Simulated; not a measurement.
# N8P4Si2, a composed functional: a self-consistent calculation at fixed positions

Program: an electronic-structure code (development build), plane waves with its own PAW datasets. The cell is disordered. It was generated, and needn't be a real material.

## Input

Lengths are in Å, energies in eV and positions fractional. Keys for the starting density, mixing and convergence are left out.

```yaml
crystal:
  lattice:
    - [7.675409, -1.197232, 0.387313]
    - [0.594067, 5.142247, 1.61154]
    - [-0.334442, -1.331247, 7.622477]
  atoms:
    - { symbol: "N", position: [0.531359, 0.970752, 0.701004] }
    - { symbol: "N", position: [0.938761, 0.580244, 0.500769] }
    - { symbol: "N", position: [0.634337, 0.387366, 0.528845] }
    - { symbol: "N", position: [0.164777, 0.95002, 0.404326] }
    - { symbol: "N", position: [0.288386, 0.109792, 0.063022] }
    - { symbol: "N", position: [0.768084, 0.965203, 0.41355] }
    - { symbol: "N", position: [0.812162, 0.74962, 0.763394] }
    - { symbol: "N", position: [0.35162, 0.613506, 0.564302] }
    - { symbol: P, position: [0.502705, 0.771096, 0.229868] }
    - { symbol: P, position: [0.163441, 0.47553, 0.239218] }
    - { symbol: P, position: [0.780732, 0.402758, 0.178969] }
    - { symbol: P, position: [0.514209, 0.471314, 0.88402] }
    - { symbol: Si, position: [0.164114, 0.767296, 0.852081] }
    - { symbol: Si, position: [0.913927, 0.239378, 0.820446] }
kpoints:
  mp_grid: { grid: [3, 4, 3], shift: [0.0, 0.0, 0.5] }
magnetization:
  spin_polarized: false
scf:
  occupations: { method: fermi_dirac }
  lower_state_search: "off"
hamiltonian:
  pseudopotentials: { kind: paw }
  xc: { exchange: r2scan, correlation: pbe }
basis:
  ecutwfc: 500
```

## Result

- Free energy: -7334.0278 eV per cell, -523.8591 eV per atom (its zero depends on the PAW datasets)
- Energy extrapolated to zero smearing: -7333.7952 eV per cell
- Valence electrons: 68
- k-points at the start of the run: 19
- Spin: not polarised

Electrons near each atom are the smooth valence density's integral over a sphere (radii in Å: N 1.02, P 1.39, Si 1.40). The spheres may overlap, only waves up to 11 Å⁻¹ are summed, and the values aren't ionic charges.

| Atom | Electrons |
|---|---|
| N 1 | 4.02 |
| N 2 | 4.06 |
| N 3 | 4.03 |
| N 4 | 4.04 |
| N 5 | 4.15 |
| N 6 | 4.02 |
| N 7 | 4.12 |
| N 8 | 4.07 |
| P 9 | 3.55 |
| P 10 | 3.60 |
| P 11 | 3.67 |
| P 12 | 3.60 |
| Si 13 | 2.39 |
| Si 14 | 2.34 |

Long-wave Fourier components of the smooth valence density, as its integral over the cell times exp(-iG·r), in electrons:

| h k l | d, Å | Re | Im |
|---|---|---|---|
| 1 0 0 | 7.771 | -3.67 | 2.70 |
| 0 0 1 | 7.680 | -9.36 | 0.98 |
| 1 0 1 | 5.563 | -6.69 | -8.82 |
| 0 1 0 | 5.377 | -3.06 | 7.08 |
| 1 0 -1 | 5.366 | 3.56 | -1.84 |
| 0 1 1 | 4.690 | -2.57 | -6.86 |
| 1 -1 0 | 4.479 | -1.94 | -3.84 |
| 1 1 0 | 4.366 | -0.06 | -2.42 |
| 0 1 -1 | 4.166 | 5.26 | -5.61 |
| 1 -1 -1 | 4.019 | 2.69 | -2.56 |
| 1 1 1 | 4.012 | -8.28 | -5.79 |
| 2 0 0 | 3.885 | -5.59 | 1.35 |
| 0 0 2 | 3.840 | 1.67 | 0.65 |
| 1 -1 1 | 3.735 | 4.19 | -0.33 |

This state isn't known to be the ground state.
